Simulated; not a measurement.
# ScSb5, r2SCAN: a self-consistent calculation at fixed positions

Program: an electronic-structure code (development build), plane waves with its own PAW datasets. The system is an isolated atom, molecule or cluster in a periodic box.

## Input

Lengths are in Å, energies in eV and positions fractional. Keys for the starting density, mixing and convergence are left out.

```yaml
crystal:
  lattice:
    - [14.936801, 0.0, 0.0]
    - [0.0, 16.748112, 0.0]
    - [0.0, 0.0, 16.835263]
  atoms:
    - { symbol: Sc, position: [0.570603552, 0.497874427, 0.499227252] }
    - { symbol: Sb, position: [0.615972604, 0.521994451, 0.340721784] }
    - { symbol: Sb, position: [0.520952475, 0.342494762, 0.463287868] }
    - { symbol: Sb, position: [0.384027396, 0.546628983, 0.463540558] }
    - { symbol: Sb, position: [0.609940502, 0.657505238, 0.536795255] }
    - { symbol: Sb, position: [0.510212763, 0.475360302, 0.659278216] }
kpoints:
  mp_grid: { grid: [1, 1, 1], shift: [0.0, 0.0, 0.0] }
magnetization:
  spin_polarized: false
scf:
  occupations: { method: fermi_dirac }
  lower_state_search: "off"
hamiltonian:
  pseudopotentials: { kind: paw }
  xc: r2scan
basis:
  ecutwfc: 500
```

## Result

- Free energy: -34627.7262 eV per cell, -5771.2877 eV per atom (its zero depends on the PAW datasets)
- Energy extrapolated to zero smearing: -34627.5592 eV per cell
- Valence electrons: 86
- k-points at the start of the run: 1
- Spin: not polarised

Electrons near each atom are the smooth valence density's integral over a sphere (radii in Å: Sc 1.40, Sb 1.40). The spheres may overlap, only waves up to 11 Å⁻¹ are summed, and the values aren't ionic charges.

| Atom | Electrons |
|---|---|
| Sc 1 | 9.59 |
| Sb 2 | 12.87 |
| Sb 3 | 12.87 |
| Sb 4 | 12.81 |
| Sb 5 | 12.86 |
| Sb 6 | 12.85 |

Long-wave Fourier components of the smooth valence density, as its integral over the cell times exp(-iG·r), in electrons:

| h k l | d, Å | Re | Im |
|---|---|---|---|
| 0 0 1 | 16.835 | -69.5 | -3.39 |
| 0 1 0 | 16.748 | -69.9 | 3.86 |
| 1 0 0 | 14.937 | -71.7 | 16.7 |
| 0 1 1 | 11.873 | 53.5 | -0.56 |
| 0 1 -1 | 11.873 | 55.6 | -6.99 |
| 1 0 1 | 11.173 | 61.2 | -11.3 |
| 1 0 -1 | 11.173 | 54.3 | -11.7 |
| 1 1 0 | 11.148 | 53.7 | -11.3 |
| 1 -1 0 | 11.148 | 62.5 | -12.1 |
| 1 1 1 | 9.295 | -44.6 | 5.55 |
| 1 1 -1 | 9.295 | -38.3 | 8.08 |
| 1 -1 1 | 9.295 | -54.0 | 8.63 |
| 1 -1 -1 | 9.295 | -43.7 | 5.31 |
| 0 0 2 | 8.418 | 35.6 | 6.18 |

This state isn't known to be the ground state.
